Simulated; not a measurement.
# Eu2Ag2Se2N2, r2SCAN: a self-consistent calculation at fixed positions

Program: an electronic-structure code (development build), plane waves with its own PAW datasets. The cell is a known structure type with other elements put in, at an estimated volume. It was generated, and needn't be a real material.

## Input

Lengths are in Å, energies in eV and positions fractional. Keys for the starting density, mixing and convergence are left out.

```yaml
crystal:
  lattice:
    - [4.08506821, 0.0, 0.0]
    - [0.0, 4.08506821, 0.0]
    - [0.0, 0.0, 9.06474266]
  atoms:
    - { symbol: Eu, position: [0.25, 0.25, 0.34758] }
    - { symbol: Eu, position: [0.75, 0.75, 0.65242] }
    - { symbol: Ag, position: [0.75, 0.25, 0.0] }
    - { symbol: Ag, position: [0.25, 0.75, 0.0] }
    - { symbol: Se, position: [0.75, 0.75, 0.1968] }
    - { symbol: Se, position: [0.25, 0.25, 0.8032] }
    - { symbol: "N", position: [0.75, 0.25, 0.5] }
    - { symbol: "N", position: [0.25, 0.75, 0.5] }
kpoints:
  mp_grid: { grid: [5, 5, 2], shift: [0.5, 0.5, 0.5] }
magnetization:
  spin_polarized: true
scf:
  occupations: { method: fermi_dirac }
hamiltonian:
  pseudopotentials: { kind: paw }
  xc: r2scan
basis:
  ecutwfc: 500
```

## Result

- Free energy: -44498.5257 eV per cell, -5562.3157 eV per atom (its zero depends on the PAW datasets)
- Energy extrapolated to zero smearing: -44498.4484 eV per cell
- Valence electrons: 114
- k-points at the start of the run: 6
- Spin: collinear
- Total spin moment of the cell: about 10.0 μB

Electrons near each atom are the smooth valence density's integral over a sphere (radii in Å: Eu 1.40, Ag 1.40, Se 1.40, N 1.02). The spheres may overlap, only waves up to 11 Å⁻¹ are summed, and the values aren't ionic charges. The spin moments are the program's own, from other spheres that don't overlap.

| Atom | Electrons | Spin moment, μB |
|---|---|---|
| Eu 1 | 14.78 | 6.29 |
| Eu 2 | 14.78 | 6.29 |
| Ag 3 | 18.13 | -0.04 |
| Ag 4 | 18.13 | -0.04 |
| Se 5 | 15.10 | -0.12 |
| Se 6 | 15.10 | -0.12 |
| N 7 | 4.58 | -1.22 |
| N 8 | 4.58 | -1.22 |

Long-wave Fourier components of the smooth valence density, as its integral over the cell times exp(-iG·r), in electrons:

| h k l | d, Å | Re | Im |
|---|---|---|---|
| 0 0 1 | 9.065 | 18.3 | 0.00 |
| 0 0 2 | 4.532 | 10.5 | 0.00 |
| 0 1 1 | 3.724 | 4.72 | 0.00 |
| 0 1 -1 | 3.724 | -4.72 | 0.00 |
| 1 0 1 | 3.724 | 4.72 | 0.00 |
| 1 0 -1 | 3.724 | -4.72 | 0.00 |
| 0 1 2 | 3.034 | 32.0 | 0.00 |
| 0 1 -2 | 3.034 | -32.0 | 0.00 |
| 1 0 2 | 3.034 | 32.0 | 0.00 |
| 1 0 -2 | 3.034 | -32.0 | 0.00 |
| 0 0 3 | 3.022 | 18.8 | 0.00 |
| 1 1 0 | 2.889 | -8.64 | 0.00 |
| 1 -1 0 | 2.889 | 8.64 | 0.00 |
| 1 1 1 | 2.752 | 20.9 | 0.00 |

This state isn't known to be the ground state.
